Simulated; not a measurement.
# PdPtF6, PBE: a self-consistent calculation at fixed positions

Program: an electronic-structure code (development build), plane waves with its own PAW datasets. The cell is strained, with displaced atoms. It was generated, and needn't be a real material.

## Input

Lengths are in Å, energies in eV and positions fractional. Keys for the starting density, mixing and convergence are left out.

```yaml
crystal:
  lattice:
    - [5.268583, 0.046445, -0.13762]
    - [-2.594068, 4.524402, 0.024762]
    - [-0.157169, -3.079923, 4.801613]
  atoms:
    - { symbol: Pd, position: [0.995109, 0.993301, 0.961933] }
    - { symbol: Pt, position: [0.505244, 0.049052, 0.508283] }
    - { symbol: F, position: [0.292679, 0.19427, 0.773715] }
    - { symbol: F, position: [0.618874, 0.876505, 0.730953] }
    - { symbol: F, position: [0.906936, 0.470995, 0.786254] }
    - { symbol: F, position: [0.742545, 0.825857, 0.254444] }
    - { symbol: F, position: [0.416049, 0.141979, 0.306863] }
    - { symbol: F, position: [0.108607, 0.525036, 0.277805] }
kpoints:
  mp_grid: { grid: [4, 5, 4], shift: [0.0, 0.5, 0.0] }
magnetization:
  spin_polarized: true
scf:
  occupations: { method: fermi_dirac }
hamiltonian:
  pseudopotentials: { kind: paw }
  xc: pbe
basis:
  ecutwfc: 420
```

## Result

- Free energy: -24335.0174 eV per cell, -3041.8772 eV per atom (its zero depends on the PAW datasets)
- Energy extrapolated to zero smearing: -24334.9728 eV per cell
- Valence electrons: 78
- k-points at the start of the run: 42
- Spin: collinear
- Total spin moment of the cell: about 1.8 μB

Electrons near each atom are the smooth valence density's integral over a sphere (radii in Å: Pd 1.40, Pt 1.40, F 0.96). The spheres may overlap, only waves up to 11 Å⁻¹ are summed, and the values aren't ionic charges. The spin moments are the program's own, from other spheres that don't overlap.

| Atom | Electrons | Spin moment, μB |
|---|---|---|
| Pd 1 | 16.95 | 1.02 |
| Pt 2 | 18.24 | 0.06 |
| F 3 | 6.66 | 0.06 |
| F 4 | 6.72 | 0.11 |
| F 5 | 6.67 | 0.08 |
| F 6 | 6.57 | 0.07 |
| F 7 | 7.16 | 0.04 |
| F 8 | 6.62 | 0.06 |

Long-wave Fourier components of the smooth valence density, as the integral over the cell of the density times exp(-iG·r), in electrons:

| h k l | d, Å | Re | Im |
|---|---|---|---|
| 0 0 1 | 4.767 | -1.75 | 4.41 |
| 0 1 -1 | 4.357 | -5.73 | 0.18 |
| 1 -1 0 | 4.357 | -0.69 | -3.44 |
| 1 0 0 | 4.299 | -1.19 | 1.77 |
| 1 0 -1 | 3.964 | 30.6 | -0.98 |
| 0 1 0 | 3.804 | 26.2 | -4.08 |
| 1 -1 1 | 3.761 | 25.8 | 5.32 |
| 1 -1 -1 | 2.855 | 20.6 | 0.28 |
| 0 1 -2 | 2.837 | 14.2 | -4.97 |
| 1 0 1 | 2.747 | 20.3 | 2.41 |
| 1 1 -1 | 2.646 | 9.22 | -5.39 |
| 2 -1 0 | 2.631 | 3.23 | 4.81 |
| 1 -2 1 | 2.607 | 1.80 | 8.61 |
| 1 0 -2 | 2.490 | -2.36 | -6.84 |

This state isn't known to be the ground state.
